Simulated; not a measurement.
# Co3Sb4S4, a composed functional: a self-consistent calculation at fixed positions

Program: an electronic-structure code (development build), plane waves with its own PAW datasets. The cell is a crystal's, with a point defect. It was generated, and needn't be a real material.

## Input

Lengths are in Å, energies in eV and positions fractional. Keys for the starting density, mixing and convergence are left out.

```yaml
crystal:
  lattice:
    - [4.848635, -0.001537, 0.031019]
    - [0.021121, 5.736822, 3.769723]
    - [0.024812, -5.699075, 3.708497]
  atoms:
    - { symbol: Co, position: [0.28113, 0.002635, 0.999494] }
    - { symbol: Co, position: [0.306823, 0.510041, 0.501472] }
    - { symbol: Co, position: [0.739669, 0.499135, 0.002492] }
    - { symbol: Sb, position: [0.056589, 0.698488, 0.312445] }
    - { symbol: Sb, position: [0.059793, 0.190968, 0.814705] }
    - { symbol: Sb, position: [0.953483, 0.202769, 0.326978] }
    - { symbol: Sb, position: [0.971615, 0.68838, 0.798793] }
    - { symbol: S, position: [0.448338, 0.823935, 0.193696] }
    - { symbol: S, position: [0.462684, 0.309777, 0.684993] }
    - { symbol: S, position: [0.542655, 0.320441, 0.17022] }
    - { symbol: S, position: [0.555415, 0.835228, 0.696588] }
kpoints:
  mp_grid: { grid: [4, 3, 3], shift: [0.5, 0.5, 0.5] }
magnetization:
  spin_polarized: false
scf:
  occupations: { method: fermi_dirac, width: 0.0232 }
  lower_state_search: "off"
hamiltonian:
  pseudopotentials: { kind: paw }
  xc: { exchange: r2scan, correlation: pbe }
basis:
  ecutwfc: 500
```

## Result

- Free energy: -45012.9736 eV per cell, -4092.0885 eV per atom (its zero depends on the PAW datasets)
- Energy extrapolated to zero smearing: -45012.9699 eV per cell
- Valence electrons: 135
- k-points at the start of the run: 18
- Spin: not polarised

Electrons near each atom are the smooth valence density's integral over a sphere (radii in Å: Co 1.39, Sb 1.40, S 1.32). The spheres may overlap, only waves up to 11 Å⁻¹ are summed, and the values aren't ionic charges.

| Atom | Electrons |
|---|---|
| Co 1 | 17.09 |
| Co 2 | 16.97 |
| Co 3 | 17.00 |
| Sb 4 | 13.17 |
| Sb 5 | 13.16 |
| Sb 6 | 13.02 |
| Sb 7 | 13.21 |
| S 8 | 5.45 |
| S 9 | 5.42 |
| S 10 | 5.51 |
| S 11 | 5.39 |

Long-wave Fourier components of the smooth valence density, as its integral over the cell times exp(-iG·r), in electrons:

| h k l | d, Å | Re | Im |
|---|---|---|---|
| 0 1 0 | 6.288 | -15.4 | 0.13 |
| 0 0 1 | 6.229 | 14.3 | 1.03 |
| 0 1 -1 | 5.718 | 14.8 | -2.26 |
| 1 0 0 | 4.848 | 19.2 | -16.5 |
| 1 1 0 | 3.859 | 3.70 | -14.3 |
| 1 0 1 | 3.846 | 0.41 | 13.0 |
| 1 -1 0 | 3.821 | 0.12 | -14.9 |
| 1 0 -1 | 3.806 | -1.19 | 11.7 |
| 0 1 1 | 3.739 | 14.1 | -0.82 |
| 1 -1 1 | 3.699 | 0.64 | -30.1 |
| 1 1 -1 | 3.696 | -11.1 | -27.9 |
| 0 2 -1 | 3.410 | 12.8 | 0.75 |
| 0 1 -2 | 3.382 | -14.4 | -3.93 |
| 0 2 0 | 3.144 | 3.71 | -16.4 |

This state isn't known to be the ground state.
